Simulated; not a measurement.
# Fe2O6Ba2, PBE +U: a self-consistent calculation at fixed positions

Program: an electronic-structure code (development build), plane waves with its own PAW datasets. The cell is a known structure type with other elements put in, at an estimated volume. It was generated, and needn't be a real material.

## Input

Lengths are in Å, energies in eV and positions fractional. Keys for the starting density, mixing and convergence are left out.

```yaml
crystal:
  lattice:
    - [3.96412264, 3.96412264, 0.0]
    - [0.0, 3.96412264, 3.99739354]
    - [3.96412264, 0.0, 3.99739354]
  atoms:
    - { symbol: Fe, position: [0.245, 0.255, 0.255], spin: 4.0 }
    - { symbol: Fe, position: [0.745, 0.755, 0.755], spin: 4.0 }
    - { symbol: O, position: [0.0105, 0.9895, 0.4895] }
    - { symbol: O, position: [0.5105, 0.4895, 0.9895] }
    - { symbol: O, position: [0.0105, 0.4895, 0.9895] }
    - { symbol: O, position: [0.5105, 0.9895, 0.4895] }
    - { symbol: O, position: [0.011, 0.489, 0.489] }
    - { symbol: O, position: [0.511, 0.989, 0.989] }
    - { symbol: Ba, position: [0.0, 0.0, 0.0] }
    - { symbol: Ba, position: [0.5, 0.5, 0.5] }
kpoints:
  mp_grid: { grid: [4, 4, 4], shift: [0.0, 0.0, 0.0] }
magnetization:
  spin_polarized: true
scf:
  occupations: { method: methfessel_paxton, width: 0.0298 }
  lower_state_search: "off"
hamiltonian:
  pseudopotentials: { kind: paw }
  xc: pbe
  hubbard:
    projectors: all-electron-ortho-atomic
    sites: [{ species: Fe, l: d, u: 4.1, j: 0.87 }]
basis:
  ecutwfc: 420
```

## Result

- Free energy: -24264.8890 eV per cell, -2426.4889 eV per atom (its zero depends on the PAW datasets)
- Energy extrapolated to zero smearing: -24264.8889 eV per cell
- Valence electrons: 88
- k-points at the start of the run: 13
- Spin: collinear
- Total spin moment of the cell: about 8.0 μB

Electrons near each atom are the smooth valence density's integral over a sphere (radii in Å: Fe 1.40, O 0.95, Ba 1.40). The spheres may overlap, only waves up to 11 Å⁻¹ are summed, and the values aren't ionic charges. The spin moments are the program's own, from other spheres that don't overlap.

| Atom | Electrons | Spin moment, μB |
|---|---|---|
| Fe 1 | 16.06 | 3.31 |
| Fe 2 | 16.06 | 3.31 |
| O 3 | 5.64 | 0.07 |
| O 4 | 5.64 | 0.07 |
| O 5 | 5.64 | 0.07 |
| O 6 | 5.64 | 0.07 |
| O 7 | 5.64 | 0.09 |
| O 8 | 5.64 | 0.09 |
| Ba 9 | 7.46 | 0.01 |
| Ba 10 | 7.46 | 0.01 |

Long-wave Fourier components of the smooth valence density, as the integral over the cell of the density times exp(-iG·r), in electrons:

| h k l | d, Å | Re | Im |
|---|---|---|---|
| 0 1 1 | 3.997 | -25.0 | 0.34 |
| 1 0 1 | 3.964 | -25.1 | 0.00 |
| 1 1 0 | 3.964 | -25.1 | 0.00 |
| 1 0 -1 | 2.815 | 18.9 | 2.58 |
| 1 1 2 | 2.815 | 18.9 | -2.58 |
| 1 2 1 | 2.815 | 18.9 | -2.58 |
| 1 -1 0 | 2.815 | 18.9 | 2.58 |
| 0 1 -1 | 2.803 | 18.8 | 0.00 |
| 2 1 1 | 2.803 | 18.8 | 0.00 |
| 0 2 0 | 2.295 | 6.08 | 4.09 |
| 0 0 2 | 2.295 | 6.08 | 4.09 |
| 2 0 0 | 2.295 | 6.08 | -4.09 |
| 2 2 2 | 2.295 | 6.08 | 4.09 |
| 0 2 2 | 1.999 | 35.7 | 2.71 |

This state isn't known to be the ground state.
